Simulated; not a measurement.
# Zn2Yb2S4, a composed functional: a self-consistent calculation at fixed positions

Program: an electronic-structure code (development build), plane waves with its own PAW datasets. The cell is a known structure type with other elements put in, then strained and with its atoms displaced. It was generated, and needn't be a real material.

## Input

Lengths are in Å, energies in eV and positions fractional. Keys for the starting density, mixing and convergence are left out.

```yaml
crystal:
  lattice:
    - [-0.045137, 5.260857, -0.010047]
    - [5.24595, -0.045137, 0.027931]
    - [2.56963, 2.618931, -5.950672]
  atoms:
    - { symbol: Zn, position: [0.506618, 0.483237, 0.005503] }
    - { symbol: Zn, position: [0.252109, 0.743421, 0.506272] }
    - { symbol: Yb, position: [0.984609, 0.9934, 0.006493] }
    - { symbol: Yb, position: [0.742493, 0.263485, 0.496299] }
    - { symbol: S, position: [0.283293, 0.271748, 0.434184] }
    - { symbol: S, position: [0.035856, 0.540004, 0.924388] }
    - { symbol: S, position: [0.449647, 0.946839, 0.080958] }
    - { symbol: S, position: [0.718587, 0.724533, 0.565877] }
kpoints:
  mp_grid: { grid: [4, 4, 3], shift: [0.5, 0.0, 0.0] }
magnetization:
  spin_polarized: false
scf:
  occupations: { method: gaussian, width: 0.0163 }
  lower_state_search: standard
hamiltonian:
  pseudopotentials: { kind: paw }
  xc: { exchange: r2scan, correlation: pbesol }
basis:
  ecutwfc: 500
```

## Result

- Free energy: -37941.4001 eV per cell, -4742.6750 eV per atom (its zero depends on the PAW datasets)
- Energy extrapolated to zero smearing: -37941.4001 eV per cell
- Valence electrons: 96
- k-points at the start of the run: 24
- Spin: not polarised

Electrons near each atom are the smooth valence density's integral over a sphere (radii in Å: Zn 1.40, Yb 1.40, S 1.32). The spheres may overlap, only waves up to 11 Å⁻¹ are summed, and the values aren't ionic charges.

| Atom | Electrons |
|---|---|
| Zn 1 | 10.95 |
| Zn 2 | 11.00 |
| Yb 3 | 22.13 |
| Yb 4 | 22.14 |
| S 5 | 5.47 |
| S 6 | 5.46 |
| S 7 | 5.46 |
| S 8 | 5.46 |

Long-wave Fourier components of the smooth valence density, as its integral over the cell times exp(-iG·r), in electrons:

| h k l | d, Å | Re | Im |
|---|---|---|---|
| 0 0 1 | 5.959 | -0.36 | -1.46 |
| 0 1 0 | 4.819 | 6.49 | -7.58 |
| 1 0 1 | 4.819 | 10.0 | -6.09 |
| 1 0 0 | 4.806 | 7.12 | 9.96 |
| 0 1 1 | 4.782 | 8.96 | 7.44 |
| 1 -1 0 | 3.747 | 0.05 | -2.43 |
| 1 1 1 | 3.683 | -0.05 | 1.95 |
| 1 -1 1 | 3.186 | 40.3 | 0.67 |
| 0 1 -1 | 3.183 | 14.0 | 12.9 |
| 1 0 2 | 3.176 | 9.53 | 13.5 |
| 1 0 -1 | 3.165 | 12.2 | -10.1 |
| 1 -1 -1 | 3.158 | 40.5 | 2.36 |
| 0 1 2 | 3.151 | 11.8 | -13.1 |
| 1 1 0 | 3.139 | 40.5 | 2.03 |

This state isn't known to be the ground state.
